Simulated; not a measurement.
# Y2Cd2O8, r2SCAN: a self-consistent calculation at fixed positions

Program: an electronic-structure code (development build), plane waves with its own PAW datasets. The cell is a known structure type with other elements put in, then strained and with its atoms displaced. It was generated, and needn't be a real material.

## Input

Lengths are in Å, energies in eV and positions fractional. Keys for the starting density, mixing and convergence are left out.

```yaml
crystal:
  lattice:
    - [-3.508959, 3.459702, 3.153849]
    - [3.452181, -3.431789, 3.056974]
    - [3.57703, 3.499859, -3.12192]
  atoms:
    - { symbol: "Y", position: [0.878742, 0.129221, 0.748676] }
    - { symbol: "Y", position: [0.119515, 0.886478, 0.250039] }
    - { symbol: Cd, position: [0.624679, 0.369839, 0.248702] }
    - { symbol: Cd, position: [0.379785, 0.626171, 0.75048] }
    - { symbol: O, position: [0.278873, 0.203648, 0.058758] }
    - { symbol: O, position: [0.217424, 0.643675, 0.933303] }
    - { symbol: O, position: [0.632401, 0.204666, 0.42411] }
    - { symbol: O, position: [0.2088, 0.286484, 0.570528] }
    - { symbol: O, position: [0.71492, 0.783981, 0.931192] }
    - { symbol: O, position: [0.80162, 0.716535, 0.427618] }
    - { symbol: O, position: [0.352933, 0.794704, 0.564705] }
    - { symbol: O, position: [0.772594, 0.339387, 0.06485] }
kpoints:
  mp_grid: { grid: [4, 4, 4], shift: [0.5, 0.0, 0.5] }
magnetization:
  spin_polarized: false
scf:
  occupations: { method: fermi_dirac }
  lower_state_search: "off"
hamiltonian:
  pseudopotentials: { kind: paw }
  xc: r2scan
basis:
  ecutwfc: 500
```

## Result

- Free energy: -28777.0091 eV per cell, -2398.0841 eV per atom (its zero depends on the PAW datasets)
- Energy extrapolated to zero smearing: -28776.8454 eV per cell
- Valence electrons: 110
- k-points at the start of the run: 32
- Spin: not polarised

Electrons near each atom are the smooth valence density's integral over a sphere (radii in Å: Y 1.40, Cd 1.40, O 0.95). The spheres may overlap, only waves up to 11 Å⁻¹ are summed, and the values aren't ionic charges.

| Atom | Electrons |
|---|---|
| Y 1 | 8.86 |
| Y 2 | 8.91 |
| Cd 3 | 23.17 |
| Cd 4 | 22.99 |
| O 5 | 5.97 |
| O 6 | 5.92 |
| O 7 | 6.04 |
| O 8 | 6.05 |
| O 9 | 6.05 |
| O 10 | 5.99 |
| O 11 | 5.90 |
| O 12 | 6.01 |

Long-wave Fourier components of the smooth valence density, as its integral over the cell times exp(-iG·r), in electrons:

| h k l | d, Å | Re | Im |
|---|---|---|---|
| 0 0 1 | 4.994 | 0.48 | -0.02 |
| 1 -1 0 | 4.897 | 0.12 | -0.60 |
| 1 0 -1 | 4.697 | -17.6 | 0.61 |
| 1 0 0 | 4.655 | -16.5 | -0.10 |
| 0 1 -1 | 4.612 | 16.5 | 0.68 |
| 0 1 0 | 4.611 | -14.5 | -0.96 |
| 1 -1 -1 | 3.514 | 48.6 | -0.27 |
| 1 -1 1 | 3.479 | -47.4 | 0.88 |
| 1 1 -1 | 3.105 | -0.62 | -0.01 |
| 1 0 -2 | 2.832 | 20.2 | -1.03 |
| 2 -1 -1 | 2.805 | -20.7 | 1.49 |
| 1 0 1 | 2.804 | 19.8 | 0.25 |
| 0 1 -2 | 2.804 | 20.6 | 0.64 |
| 0 1 1 | 2.803 | -20.6 | -1.34 |

This state isn't known to be the ground state.
